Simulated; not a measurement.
# Cs2F6NaMo, LDA: a self-consistent calculation at fixed positions

Program: an electronic-structure code (development build), plane waves with its own PAW datasets. The cell is disordered. It was generated, and needn't be a real material.

## Input

Lengths are in Å, energies in eV and positions fractional. Keys for the starting density, mixing and convergence are left out.

```yaml
crystal:
  lattice:
    - [5.628044, 0.42355, -0.377931]
    - [0.303757, 6.392034, 0.801124]
    - [0.649426, -0.955688, 5.514118]
  atoms:
    - { symbol: Cs, position: [0.430294, 0.826049, 0.364206] }
    - { symbol: Cs, position: [0.94669, 0.597022, 0.783009] }
    - { symbol: F, position: [0.160552, 0.003949, 0.980733] }
    - { symbol: F, position: [0.560258, 0.971623, 0.905286] }
    - { symbol: F, position: [0.98653, 0.665306, 0.284466] }
    - { symbol: F, position: [0.375036, 0.782111, 0.864512] }
    - { symbol: F, position: [0.151677, 0.197275, 0.225483] }
    - { symbol: F, position: [0.498468, 0.513166, 0.988667] }
    - { symbol: Na, position: [0.735352, 0.233983, 0.162161] }
    - { symbol: Mo, position: [0.490307, 0.298815, 0.654225] }
kpoints:
  mp_grid: { grid: [3, 3, 3], shift: [0.5, 0.5, 0.0] }
magnetization:
  spin_polarized: false
scf:
  occupations: { method: fermi_dirac }
  lower_state_search: "off"
hamiltonian:
  pseudopotentials: { kind: paw }
  xc: lda
total_charge: -2
basis:
  ecutwfc: 420
```

## Result

- Free energy: -22062.1589 eV per cell, -2206.2159 eV per atom (its zero depends on the PAW datasets)
- Energy extrapolated to zero smearing: -22061.8820 eV per cell
- Valence electrons: 85
- k-points at the start of the run: 14
- Spin: not polarised

Electrons near each atom are the smooth valence density's integral over a sphere (radii in Å: Cs 1.40, F 0.96, Na 1.40, Mo 1.40). The spheres may overlap, only waves up to 11 Å⁻¹ are summed, and the values aren't ionic charges.

| Atom | Electrons |
|---|---|
| Cs 1 | 6.75 |
| Cs 2 | 6.76 |
| F 3 | 6.61 |
| F 4 | 6.65 |
| F 5 | 6.65 |
| F 6 | 6.69 |
| F 7 | 6.61 |
| F 8 | 6.66 |
| Na 9 | 8.35 |
| Mo 10 | 12.32 |

Long-wave Fourier components of the smooth valence density, as its integral over the cell times exp(-iG·r), in electrons:

| h k l | d, Å | Re | Im |
|---|---|---|---|
| 0 1 0 | 6.401 | 1.43 | -2.07 |
| 0 0 1 | 5.624 | 17.3 | 0.96 |
| 1 0 0 | 5.616 | -15.3 | -6.08 |
| 1 1 0 | 4.484 | 4.20 | -2.11 |
| 0 1 -1 | 4.324 | 10.4 | 5.71 |
| 0 1 1 | 4.133 | 3.08 | -0.24 |
| 1 0 1 | 4.059 | -0.53 | -17.5 |
| 1 -1 0 | 4.001 | -7.88 | -11.8 |
| 1 0 -1 | 3.894 | -4.42 | 14.6 |
| 1 1 1 | 3.508 | 1.87 | -11.5 |
| 1 1 -1 | 3.504 | 14.3 | -9.83 |
| 1 -1 1 | 3.353 | 3.40 | 4.15 |
| 0 2 0 | 3.201 | -10.2 | -2.52 |
| 1 -1 -1 | 3.174 | -4.22 | 4.28 |

This state isn't known to be the ground state.
